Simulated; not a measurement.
# AuPdErSi2, a composed functional: a self-consistent calculation at fixed positions

Program: an electronic-structure code (development build), plane waves with its own PAW datasets. The cell is a crystal's, with a point defect. It was generated, and needn't be a real material.

## Input

Lengths are in Å, energies in eV and positions fractional. Keys for the starting density, mixing and convergence are left out.

```yaml
crystal:
  lattice:
    - [-0.11129, 4.254044, -0.127923]
    - [4.25712, -0.11129, -0.035325]
    - [2.11524, 2.22465, -5.308023]
  atoms:
    - { symbol: Au, position: [0.740597, 0.207019, 0.507507] }
    - { symbol: Pd, position: [0.207176, 0.731965, 0.513069] }
    - { symbol: Er, position: [0.995402, 0.975735, 0.997702] }
    - { symbol: Si, position: [0.407762, 0.378074, 0.213019] }
    - { symbol: Si, position: [0.599149, 0.574075, 0.791069] }
kpoints:
  mp_grid: { grid: [5, 5, 4], shift: [0.5, 0.0, 0.5] }
magnetization:
  spin_polarized: false
scf:
  occupations: { method: fermi_dirac }
  lower_state_search: "off"
hamiltonian:
  pseudopotentials: { kind: paw }
  xc: { exchange: { pbe: 0.6, slater: 0.4 }, correlation: pbe }
basis:
  ecutwfc: 420
```

## Result

- Free energy: -33106.0297 eV per cell, -6621.2059 eV per atom (its zero depends on the PAW datasets)
- Energy extrapolated to zero smearing: -33105.7288 eV per cell
- Valence electrons: 67
- k-points at the start of the run: 50
- Spin: not polarised

Electrons near each atom are the smooth valence density's integral over a sphere (radii in Å: Au 1.40, Pd 1.40, Er 1.40, Si 1.40). The spheres may overlap, only waves up to 11 Å⁻¹ are summed, and the values aren't ionic charges.

| Atom | Electrons |
|---|---|
| Au 1 | 17.92 |
| Pd 2 | 17.33 |
| Er 3 | 19.91 |
| Si 4 | 3.47 |
| Si 5 | 3.59 |

Long-wave Fourier components of the smooth valence density, as its integral over the cell times exp(-iG·r), in electrons:

| h k l | d, Å | Re | Im |
|---|---|---|---|
| 0 0 1 | 5.219 | -11.4 | 2.28 |
| 1 0 1 | 4.016 | 11.6 | 0.27 |
| 0 1 1 | 3.964 | 11.0 | 2.38 |
| 0 1 0 | 3.912 | 15.7 | 2.20 |
| 1 0 0 | 3.852 | 16.4 | 1.31 |
| 1 -1 0 | 3.087 | -6.53 | -1.59 |
| 1 1 1 | 2.927 | -5.98 | -3.59 |
| 1 0 2 | 2.773 | 15.9 | 0.78 |
| 0 1 2 | 2.718 | 16.3 | 2.72 |
| 1 -1 1 | 2.692 | 34.5 | -3.42 |
| 0 1 -1 | 2.668 | 12.4 | 1.51 |
| 1 -1 -1 | 2.623 | 33.5 | -1.09 |
| 1 0 -1 | 2.615 | 11.0 | -0.30 |
| 1 1 2 | 2.614 | 33.0 | 7.37 |

This state isn't known to be the ground state.
